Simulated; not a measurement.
# Ni2GaCuS4, r2SCAN: a self-consistent calculation at fixed positions

Program: an electronic-structure code (development build), plane waves with its own PAW datasets. The cell is a known structure type with other elements put in, at an estimated volume. It was generated, and needn't be a real material.

## Input

Lengths are in Å, energies in eV and positions fractional. Keys for the starting density, mixing and convergence are left out.

```yaml
crystal:
  lattice:
    - [0.0, 5.289965, 0.0]
    - [5.289965, 0.0, 0.0]
    - [2.644982, 2.644982, -5.221949]
  atoms:
    - { symbol: Ni, position: [0.75, 0.25, 0.5] }
    - { symbol: Ni, position: [0.25, 0.75, 0.5] }
    - { symbol: Ga, position: [0.0, 0.0, 0.0] }
    - { symbol: Cu, position: [0.5, 0.5, 0.0] }
    - { symbol: S, position: [0.62745, 0.62745, 0.25288] }
    - { symbol: S, position: [0.37255, 0.88033, 0.74712] }
    - { symbol: S, position: [0.11967, 0.11967, 0.25288] }
    - { symbol: S, position: [0.88033, 0.37255, 0.74712] }
kpoints:
  mp_grid: { grid: [4, 4, 4], shift: [0.0, 0.0, 0.0] }
magnetization:
  spin_polarized: false
scf:
  occupations: { method: gaussian, width: 0.0102 }
  lower_state_search: "off"
hamiltonian:
  pseudopotentials: { kind: paw }
  xc: r2scan
basis:
  ecutwfc: 500
```

## Result

- Free energy: -25739.0739 eV per cell, -3217.3842 eV per atom (its zero depends on the PAW datasets)
- Energy extrapolated to zero smearing: -25739.0736 eV per cell
- Valence electrons: 92
- k-points at the start of the run: 13
- Spin: not polarised

Electrons near each atom are the smooth valence density's integral over a sphere (radii in Å: Ni 1.38, Ga 1.40, Cu 1.40, S 1.32). The spheres may overlap, only waves up to 11 Å⁻¹ are summed, and the values aren't ionic charges.

| Atom | Electrons |
|---|---|
| Ni 1 | 17.82 |
| Ni 2 | 17.82 |
| Ga 3 | 12.50 |
| Cu 4 | 18.77 |
| S 5 | 5.45 |
| S 6 | 5.45 |
| S 7 | 5.45 |
| S 8 | 5.45 |

Long-wave Fourier components of the smooth valence density, as its integral over the cell times exp(-iG·r), in electrons:

| h k l | d, Å | Re | Im |
|---|---|---|---|
| 0 0 1 | 5.222 | -4.36 | 0.00 |
| 0 1 0 | 4.719 | -5.69 | 0.00 |
| 1 0 0 | 4.719 | -5.69 | 0.00 |
| 0 1 1 | 4.719 | -5.69 | 0.00 |
| 1 0 1 | 4.719 | -5.69 | 0.00 |
| 1 -1 0 | 3.741 | -3.86 | 0.00 |
| 1 1 1 | 3.741 | -3.86 | 0.00 |
| 1 -1 1 | 3.041 | 51.1 | -10.7 |
| 1 -1 -1 | 3.041 | 51.1 | 10.7 |
| 1 1 0 | 3.041 | 51.1 | -10.7 |
| 1 1 2 | 3.041 | 51.1 | 10.7 |
| 0 1 -1 | 2.908 | -5.68 | 0.00 |
| 1 0 -1 | 2.908 | -5.68 | 0.00 |
| 0 1 2 | 2.908 | -5.68 | 0.00 |

This state isn't known to be the ground state.
